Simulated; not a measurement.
# Hf2Si2, PBE0: a self-consistent calculation at fixed positions

Program: an electronic-structure code (development build), plane waves with its own PAW datasets. The cell is a known structure type with other elements put in, then strained and with its atoms displaced. It was generated, and needn't be a real material.

## Input

Lengths are in Å, energies in eV and positions fractional. Keys for the starting density, mixing and convergence are left out.

```yaml
crystal:
  lattice:
    - [3.772668, 0.100694, 0.013506]
    - [1.753685, -5.081789, -0.029522]
    - [-0.013449, -0.02742, -3.873934]
  atoms:
    - { symbol: Hf, position: [0.610736, 0.689627, 0.696309] }
    - { symbol: Hf, position: [0.371395, 0.325458, 0.257376] }
    - { symbol: Si, position: [0.915092, 0.197988, 0.711334] }
    - { symbol: Si, position: [0.072625, 0.896818, 0.256134] }
kpoints:
  mp_grid: { grid: [3, 2, 3], shift: [0, 0, 0] }
magnetization:
  spin_polarized: false
scf:
  occupations: { method: fermi_dirac }
hamiltonian:
  pseudopotentials: { kind: paw }
  xc: pbe0
basis:
  ecutwfc: 420
```

## Result

The hybrid ran on the mesh above. Its free energy and density were then corrected to a 5×4×5 mesh, by adding the change that a PBE run showed between the two meshes.

- Free energy: -32713.6017 eV per cell, -8178.4004 eV per atom (its zero depends on the PAW datasets)
- Valence electrons: 60
- k-points at the start of the run: 10
- Spin: not polarised

Electrons near each atom are the smooth valence density's integral over a sphere (radii in Å: Hf 1.40, Si 1.40). The spheres may overlap, only waves up to 11 Å⁻¹ are summed, and the values aren't ionic charges.

| Atom | Electrons |
|---|---|
| Hf 1 | 23.96 |
| Hf 2 | 24.00 |
| Si 3 | 3.68 |
| Si 4 | 3.56 |

Long-wave Fourier components of the smooth valence density, as its integral over the cell times exp(-iG·r), in electrons:

| h k l | d, Å | Re | Im |
|---|---|---|---|
| 0 1 0 | 5.126 | -15.6 | -0.04 |
| 0 0 1 | 3.874 | -8.19 | -1.18 |
| 1 0 0 | 3.599 | -25.3 | -1.47 |
| 1 1 0 | 3.479 | -9.37 | -0.83 |
| 0 1 1 | 3.111 | -27.0 | -3.21 |
| 0 1 -1 | 3.070 | 31.7 | -5.69 |
| 1 0 -1 | 2.651 | 26.1 | -2.33 |
| 1 0 1 | 2.622 | -17.1 | -3.41 |
| 1 -1 0 | 2.600 | 28.8 | 2.96 |
| 1 1 -1 | 2.590 | -27.5 | 3.95 |
| 1 1 1 | 2.587 | 30.7 | 4.67 |
| 0 2 0 | 2.563 | -20.4 | 2.20 |
| 1 2 0 | 2.468 | 29.7 | -1.19 |
| 1 -1 -1 | 2.174 | 5.59 | -0.10 |

This state isn't known to be the ground state.
